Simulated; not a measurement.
# Lu4InGe4H2, a composed functional: a self-consistent calculation at fixed positions

Program: an electronic-structure code (development build), plane waves with its own PAW datasets. The cell is a known structure type with other elements put in, at an estimated volume. It was generated, and needn't be a real material.

## Input

Lengths are in Å, energies in eV and positions fractional. Keys for the starting density, mixing and convergence are left out.

```yaml
crystal:
  lattice:
    - [0.0, 4.148685, 0.0]
    - [7.574373, -2.074343, 0.0]
    - [2.198101, 0.0, -6.531531]
  atoms:
    - { symbol: Lu, position: [0.40864, 0.81728, 0.38996] }
    - { symbol: Lu, position: [0.59136, 0.18272, 0.61004] }
    - { symbol: Lu, position: [0.34464, 0.68928, 0.93711] }
    - { symbol: Lu, position: [0.65536, 0.31072, 0.06289] }
    - { symbol: In, position: [0.0, 0.0, 0.0] }
    - { symbol: Ge, position: [0.20256, 0.40512, 0.7317] }
    - { symbol: Ge, position: [0.79744, 0.59488, 0.2683] }
    - { symbol: Ge, position: [0.06447, 0.12894, 0.338] }
    - { symbol: Ge, position: [0.93553, 0.87106, 0.662] }
    - { symbol: H, position: [0.21701, 0.43402, 0.3573] }
    - { symbol: H, position: [0.78299, 0.56598, 0.6427] }
kpoints:
  mp_grid: { grid: [5, 3, 3], shift: [0.5, 0.0, 0.0] }
magnetization:
  spin_polarized: false
scf:
  occupations: { method: methfessel_paxton, width: 0.1219 }
  lower_state_search: "off"
hamiltonian:
  pseudopotentials: { kind: paw }
  xc:
    exchange: { pbe: { weight: 1.0, kappa: 0.783, mu: 0.1455 } }
    correlation: { pbe: { weight: 1.0, beta: 0.0412 } }
basis:
  ecutwfc: 420
```

## Result

- Free energy: -81233.9107 eV per cell, -7384.9010 eV per atom (its zero depends on the PAW datasets)
- Energy extrapolated to zero smearing: -81233.9107 eV per cell
- Valence electrons: 171
- k-points at the start of the run: 23
- Spin: not polarised

Electrons near each atom are the smooth valence density's integral over a sphere (radii in Å: Lu 1.40, In 1.40, Ge 1.40, H 0.66). The spheres may overlap, only waves up to 11 Å⁻¹ are summed, and the values aren't ionic charges.

| Atom | Electrons |
|---|---|
| Lu 1 | 22.87 |
| Lu 2 | 22.87 |
| Lu 3 | 22.92 |
| Lu 4 | 22.92 |
| In 5 | 11.58 |
| Ge 6 | 12.93 |
| Ge 7 | 12.93 |
| Ge 8 | 13.17 |
| Ge 9 | 13.17 |
| H 10 | 0.47 |
| H 11 | 0.47 |

Long-wave Fourier components of the smooth valence density, as its integral over the cell times exp(-iG·r), in electrons:

| h k l | d, Å | Re | Im |
|---|---|---|---|
| 0 1 0 | 7.179 | 8.09 | 0.00 |
| 0 0 1 | 6.532 | 0.85 | 0.00 |
| 0 1 1 | 5.848 | -16.0 | 0.00 |
| 0 1 -1 | 4.209 | -29.4 | 0.00 |
| 1 -1 0 | 3.986 | -18.6 | 0.00 |
| 1 0 0 | 3.986 | -18.6 | 0.00 |
| 0 2 1 | 3.680 | -7.16 | 0.00 |
| 0 2 0 | 3.589 | -35.9 | 0.00 |
| 1 0 1 | 3.545 | 13.3 | 0.00 |
| 1 -1 -1 | 3.545 | 13.3 | 0.00 |
| 0 1 2 | 3.411 | -33.6 | 0.00 |
| 1 -1 1 | 3.276 | -8.43 | 0.00 |
| 1 0 -1 | 3.276 | -8.43 | 0.00 |
| 0 0 2 | 3.266 | 10.8 | 0.00 |

This state isn't known to be the ground state.
